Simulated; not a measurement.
# Cl4Pd2, LDA: a self-consistent calculation at fixed positions

Program: an electronic-structure code (development build), plane waves with its own PAW datasets. The cell is disordered. It was generated, and needn't be a real material.

## Input

Lengths are in Å, energies in eV and positions fractional. Keys for the starting density, mixing and convergence are left out.

```yaml
crystal:
  lattice:
    - [4.740644, 0.464771, -0.461077]
    - [0.928863, 5.29953, -1.100234]
    - [0.170772, -0.312243, 5.742282]
  atoms:
    - { symbol: Cl, position: [0.620808, 0.222303, 0.995989] }
    - { symbol: Cl, position: [0.849081, 0.835888, 0.57753] }
    - { symbol: Cl, position: [0.14723, 0.599556, 0.182992] }
    - { symbol: Cl, position: [0.418577, 0.988258, 0.281133] }
    - { symbol: Pd, position: [0.427257, 0.691133, 0.788089] }
    - { symbol: Pd, position: [0.062507, 0.287214, 0.702324] }
kpoints:
  mp_grid: { grid: [4, 4, 3], shift: [0.5, 0.5, 0.0] }
magnetization:
  spin_polarized: false
scf:
  occupations: { method: fermi_dirac }
  lower_state_search: "off"
hamiltonian:
  pseudopotentials: { kind: paw }
  xc: lda
basis:
  ecutwfc: 420
```

## Result

- Free energy: -17861.2284 eV per cell, -2976.8714 eV per atom (its zero depends on the PAW datasets)
- Energy extrapolated to zero smearing: -17861.0662 eV per cell
- Valence electrons: 64
- k-points at the start of the run: 24
- Spin: not polarised

Electrons near each atom are the smooth valence density's integral over a sphere (radii in Å: Cl 1.28, Pd 1.40). The spheres may overlap, only waves up to 11 Å⁻¹ are summed, and the values aren't ionic charges.

| Atom | Electrons |
|---|---|
| Cl 1 | 5.97 |
| Cl 2 | 5.98 |
| Cl 3 | 5.97 |
| Cl 4 | 6.00 |
| Pd 5 | 16.78 |
| Pd 6 | 16.77 |

Long-wave Fourier components of the smooth valence density, as its integral over the cell times exp(-iG·r), in electrons:

| h k l | d, Å | Re | Im |
|---|---|---|---|
| 0 0 1 | 5.575 | 1.03 | 22.1 |
| 0 1 0 | 5.121 | -4.27 | 2.25 |
| 1 0 0 | 4.593 | -1.73 | -11.0 |
| 0 1 -1 | 4.316 | -5.68 | 8.00 |
| 1 1 0 | 4.003 | -1.20 | -10.4 |
| 1 1 -1 | 3.586 | -9.29 | -1.54 |
| 1 0 -1 | 3.550 | -13.3 | -3.43 |
| 1 0 1 | 3.540 | -6.06 | 1.54 |
| 0 1 1 | 3.392 | -2.20 | -6.82 |
| 1 -1 0 | 3.034 | -4.95 | 20.4 |
| 1 1 1 | 2.996 | 23.9 | 6.78 |
| 1 -1 1 | 2.835 | -28.1 | 5.96 |
| 0 0 2 | 2.787 | -18.9 | -4.61 |
| 0 1 -2 | 2.736 | 12.8 | -4.38 |

This state isn't known to be the ground state.
